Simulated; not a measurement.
# B2Cs2Pt, r2SCAN: a self-consistent calculation at fixed positions

Program: an electronic-structure code (development build), plane waves with its own PAW datasets. The cell is a known structure type with other elements put in, at an estimated volume. It was generated, and needn't be a real material.

## Input

Lengths are in Å, energies in eV and positions fractional. Keys for the starting density, mixing and convergence are left out.

```yaml
crystal:
  lattice:
    - [5.676209, 0.0, 0.0]
    - [-2.838105, 4.915742, 0.0]
    - [0.0, 0.0, 5.272228]
  atoms:
    - { symbol: B, position: [0.0, 0.0, 0.3795] }
    - { symbol: B, position: [0.0, 0.0, 0.6205] }
    - { symbol: Cs, position: [0.3333, 0.6667, 0.2683] }
    - { symbol: Cs, position: [0.6667, 0.3333, 0.7317] }
    - { symbol: Pt, position: [0.0, 0.0, 0.0] }
kpoints:
  mp_grid: { grid: [4, 4, 4], shift: [0.0, 0.0, 0.0] }
magnetization:
  spin_polarized: false
scf:
  occupations: { method: fermi_dirac, width: 0.1198 }
  lower_state_search: "off"
hamiltonian:
  pseudopotentials: { kind: paw }
  xc: r2scan
basis:
  ecutwfc: 500
```

## Result

- Free energy: -24218.6429 eV per cell, -4843.7286 eV per atom (its zero depends on the PAW datasets)
- Energy extrapolated to zero smearing: -24218.5656 eV per cell
- Valence electrons: 42
- k-points at the start of the run: 24
- Spin: not polarised

Electrons near each atom are the smooth valence density's integral over a sphere (radii in Å: B 1.15, Cs 1.40, Pt 1.40). The spheres may overlap, only waves up to 11 Å⁻¹ are summed, and the values aren't ionic charges.

| Atom | Electrons |
|---|---|
| B 1 | 3.47 |
| B 2 | 3.47 |
| Cs 3 | 6.70 |
| Cs 4 | 6.70 |
| Pt 5 | 17.22 |

Long-wave Fourier components of the smooth valence density, as its integral over the cell times exp(-iG·r), in electrons:

| h k l | d, Å | Re | Im |
|---|---|---|---|
| 0 0 1 | 5.272 | 10.4 | 0.00 |
| 1 -1 0 | 4.916 | 13.9 | 0.00 |
| 1 0 0 | 4.916 | 13.9 | 0.00 |
| 0 1 0 | 4.916 | 13.9 | 0.00 |
| 1 -1 1 | 3.595 | 17.5 | 0.00 |
| 1 -1 -1 | 3.595 | 3.37 | 0.00 |
| 0 1 1 | 3.595 | 17.5 | 0.00 |
| 0 1 -1 | 3.595 | 3.36 | 0.00 |
| 1 0 1 | 3.595 | 3.36 | 0.00 |
| 1 0 -1 | 3.595 | 17.5 | 0.00 |
| 1 -2 0 | 2.838 | 18.0 | 0.00 |
| 2 -1 0 | 2.838 | 18.0 | 0.00 |
| 1 1 0 | 2.838 | 18.0 | 0.00 |
| 0 0 2 | 2.636 | 5.48 | 0.00 |

This state isn't known to be the ground state.
